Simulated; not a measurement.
# HoAl, a composed functional +U: a self-consistent calculation at fixed positions

Program: an electronic-structure code (development build), plane waves with its own PAW datasets. The cell is a known structure type with other elements put in, at an estimated volume. It was generated, and needn't be a real material.

## Input

Lengths are in Å, energies in eV and positions fractional. Keys for the starting density, mixing and convergence are left out.

```yaml
crystal:
  lattice:
    - [3.34918, 0.0, 0.0]
    - [0.0, 3.34918, 0.0]
    - [0.0, 0.0, 3.34918]
  atoms:
    - { symbol: Ho, position: [0.5, 0.5, 0.5] }
    - { symbol: Al, position: [0.0, 0.0, 0.0] }
kpoints:
  mp_grid: { grid: [5, 5, 5], shift: [0.5, 0.5, 0.5] }
magnetization:
  spin_polarized: false
scf:
  occupations: { method: fermi_dirac }
hamiltonian:
  pseudopotentials: { kind: paw }
  xc: { exchange: r2scan, correlation: pbesol }
  hubbard:
    projectors: all-electron-ortho-atomic
    sites: [{ species: Ho, l: f, u_eff: 4.16 }]
basis:
  ecutwfc: 500
```

## Result

- Free energy: -11880.9012 eV per cell, -5940.4506 eV per atom (its zero depends on the PAW datasets)
- Energy extrapolated to zero smearing: -11880.8691 eV per cell
- Valence electrons: 24
- k-points at the start of the run: 63 (the crystal's symmetry wasn't imposed)
- Spin: not polarised

Electrons near each atom are the smooth valence density's integral over a sphere (radii in Å: Ho 1.40, Al 1.40). The spheres may overlap, only waves up to 11 Å⁻¹ are summed, and the values aren't ionic charges.

| Atom | Electrons |
|---|---|
| Ho 1 | 19.12 |
| Al 2 | 2.29 |

Eigenvalues of the Hubbard occupation matrices (for one spin):

- Ho 1 4f: 0.02 0.12 1.00 1.00 1.00 1.00 1.00

Long-wave Fourier components of the smooth valence density, as the integral over the cell of the density times exp(-iG·r), in electrons:

| h k l | d, Å | Re | Im |
|---|---|---|---|
| 0 0 1 | 3.349 | -13.7 | 0.00 |
| 0 1 0 | 3.349 | -13.7 | 0.00 |
| 1 0 0 | 3.349 | -13.7 | 0.00 |
| 0 1 1 | 2.368 | 11.1 | 0.00 |
| 0 1 -1 | 2.368 | 11.1 | 0.00 |
| 1 0 1 | 2.368 | 11.1 | 0.00 |
| 1 0 -1 | 2.368 | 11.1 | 0.00 |
| 1 1 0 | 2.368 | 11.1 | 0.00 |
| 1 -1 0 | 2.368 | 11.1 | 0.00 |
| 1 1 1 | 1.934 | -9.21 | 0.00 |
| 1 1 -1 | 1.934 | -9.22 | 0.00 |
| 1 -1 1 | 1.934 | -9.22 | 0.00 |
| 1 -1 -1 | 1.934 | -9.21 | 0.00 |
| 0 0 2 | 1.675 | 7.20 | 0.00 |

This state isn't known to be the ground state. Spin polarisation was switched off, and a magnetic state may lie much lower.
